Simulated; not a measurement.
# Pr2Si2Ru2, r2SCAN: a self-consistent calculation at fixed positions

Program: an electronic-structure code (development build), plane waves with its own PAW datasets. The cell is a known structure type with other elements put in, at an estimated volume. It was generated, and needn't be a real material.

## Input

Lengths are in Å, energies in eV and positions fractional. Keys for the starting density, mixing and convergence are left out.

```yaml
crystal:
  lattice:
    - [4.168081, 0.0, 0.0]
    - [0.0, 4.168081, 0.0]
    - [0.0, 0.0, 6.760097]
  atoms:
    - { symbol: Pr, position: [0.25, 0.25, 0.679] }
    - { symbol: Pr, position: [0.75, 0.75, 0.321] }
    - { symbol: Si, position: [0.25, 0.25, 0.175] }
    - { symbol: Si, position: [0.75, 0.75, 0.825] }
    - { symbol: Ru, position: [0.75, 0.25, 0.0] }
    - { symbol: Ru, position: [0.25, 0.75, 0.0] }
kpoints:
  mp_grid: { grid: [4, 4, 3], shift: [0.0, 0.0, 0.0] }
magnetization:
  spin_polarized: false
scf:
  occupations: { method: fermi_dirac, width: 0.031 }
  lower_state_search: standard
hamiltonian:
  pseudopotentials: { kind: paw }
  xc: r2scan
basis:
  ecutwfc: 500
```

## Result

- Free energy: -26959.2123 eV per cell, -4493.2021 eV per atom (its zero depends on the PAW datasets)
- Energy extrapolated to zero smearing: -26959.1761 eV per cell
- Valence electrons: 66
- k-points at the start of the run: 12
- Spin: not polarised

Electrons near each atom are the smooth valence density's integral over a sphere (radii in Å: Pr 1.40, Si 1.40, Ru 1.40). The spheres may overlap, only waves up to 11 Å⁻¹ are summed, and the values aren't ionic charges.

| Atom | Electrons |
|---|---|
| Pr 1 | 10.47 |
| Pr 2 | 10.47 |
| Si 3 | 3.90 |
| Si 4 | 3.90 |
| Ru 5 | 15.57 |
| Ru 6 | 15.57 |

Long-wave Fourier components of the smooth valence density, as its integral over the cell times exp(-iG·r), in electrons:

| h k l | d, Å | Re | Im |
|---|---|---|---|
| 0 0 1 | 6.760 | 22.5 | 0.00 |
| 0 1 1 | 3.548 | 9.51 | 0.00 |
| 0 1 -1 | 3.548 | -9.51 | 0.00 |
| 1 0 1 | 3.548 | 9.51 | 0.00 |
| 1 0 -1 | 3.548 | -9.51 | 0.00 |
| 0 0 2 | 3.380 | 11.2 | 0.00 |
| 1 1 0 | 2.947 | 6.23 | 0.00 |
| 1 -1 0 | 2.947 | -6.23 | 0.00 |
| 1 1 1 | 2.702 | 20.8 | 0.00 |
| 1 1 -1 | 2.702 | 20.8 | 0.00 |
| 1 -1 1 | 2.702 | -20.8 | 0.00 |
| 1 -1 -1 | 2.702 | -20.8 | 0.00 |
| 0 1 2 | 2.625 | -7.96 | 0.00 |
| 0 1 -2 | 2.625 | 7.96 | 0.00 |

This state isn't known to be the ground state.
